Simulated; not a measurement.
# Rh4Sr2B4, PBE: a self-consistent calculation at fixed positions

Program: an electronic-structure code (development build), plane waves with its own PAW datasets. The cell is a slab in vacuum. It was generated, and needn't be a real material.

## Input

Lengths are in Å, energies in eV and positions fractional. Keys for the starting density, mixing and convergence are left out.

```yaml
crystal:
  lattice:
    - [3.718882, 0.0, 0.0]
    - [0.005087, -3.73193, 0.0]
    - [0.0, 0.0, 25.77311434]
  atoms:
    - { symbol: Rh, position: [0.591739, 0.096813, 0.43008996] }
    - { symbol: Rh, position: [0.076588, 0.583622, 0.64424714] }
    - { symbol: Rh, position: [0.089525, 0.603889, 0.43494655] }
    - { symbol: Rh, position: [0.573941, 0.090977, 0.64136841] }
    - { symbol: Sr, position: [0.070649, 0.09738, 0.32980104] }
    - { symbol: Sr, position: [0.578997, 0.598336, 0.53888668] }
    - { symbol: B, position: [0.5861, 0.600532, 0.40772293] }
    - { symbol: B, position: [0.113083, 0.087031, 0.61449633] }
    - { symbol: B, position: [0.09245, 0.120777, 0.46164697] }
    - { symbol: B, position: [0.582012, 0.577072, 0.67019896] }
kpoints:
  mp_grid: { grid: [5, 5, 1], shift: [0.5, 0.5, 0.0] }
magnetization:
  spin_polarized: false
scf:
  occupations: { method: fermi_dirac }
  lower_state_search: "off"
hamiltonian:
  pseudopotentials: { kind: paw }
  xc: pbe
efield:
  axis: 3
  dipole_correction: true
basis:
  ecutwfc: 420
```

## Result

- Free energy: -33324.9389 eV per cell, -3332.4939 eV per atom (its zero depends on the PAW datasets)
- Energy extrapolated to zero smearing: -33324.8772 eV per cell
- Valence electrons: 100
- k-points at the start of the run: 13
- Spin: not polarised

Electrons near each atom are the smooth valence density's integral over a sphere (radii in Å: Rh 1.40, Sr 1.40, B 1.15). The spheres may overlap, only waves up to 11 Å⁻¹ are summed, and the values aren't ionic charges.

| Atom | Electrons |
|---|---|
| Rh 1 | 17.19 |
| Rh 2 | 17.09 |
| Rh 3 | 17.20 |
| Rh 4 | 17.14 |
| Sr 5 | 8.04 |
| Sr 6 | 8.07 |
| B 7 | 3.57 |
| B 8 | 3.50 |
| B 9 | 3.40 |
| B 10 | 3.38 |

Long-wave Fourier components of the smooth valence density, as its integral over the cell times exp(-iG·r), in electrons:

| h k l | d, Å | Re | Im |
|---|---|---|---|
| 0 0 1 | 25.773 | -75.1 | 8.49 |
| 0 0 2 | 12.887 | 20.3 | -5.19 |
| 0 0 3 | 8.591 | 24.2 | -12.6 |
| 0 0 4 | 6.443 | -34.0 | 35.0 |
| 0 0 5 | 5.155 | 16.9 | -45.2 |
| 0 0 6 | 4.295 | 1.14 | 33.3 |
| 0 1 0 | 3.732 | -0.20 | -0.27 |
| 1 0 0 | 3.719 | -0.17 | -0.12 |
| 0 1 1 | 3.693 | -1.42 | -6.86 |
| 0 1 -1 | 3.693 | 4.82 | 4.63 |
| 0 0 7 | 3.682 | -1.78 | -4.52 |
| 1 0 1 | 3.681 | -0.01 | -6.07 |
| 1 0 -1 | 3.681 | 3.94 | 4.43 |
| 0 1 2 | 3.585 | -1.66 | 9.69 |

This state isn't known to be the ground state.
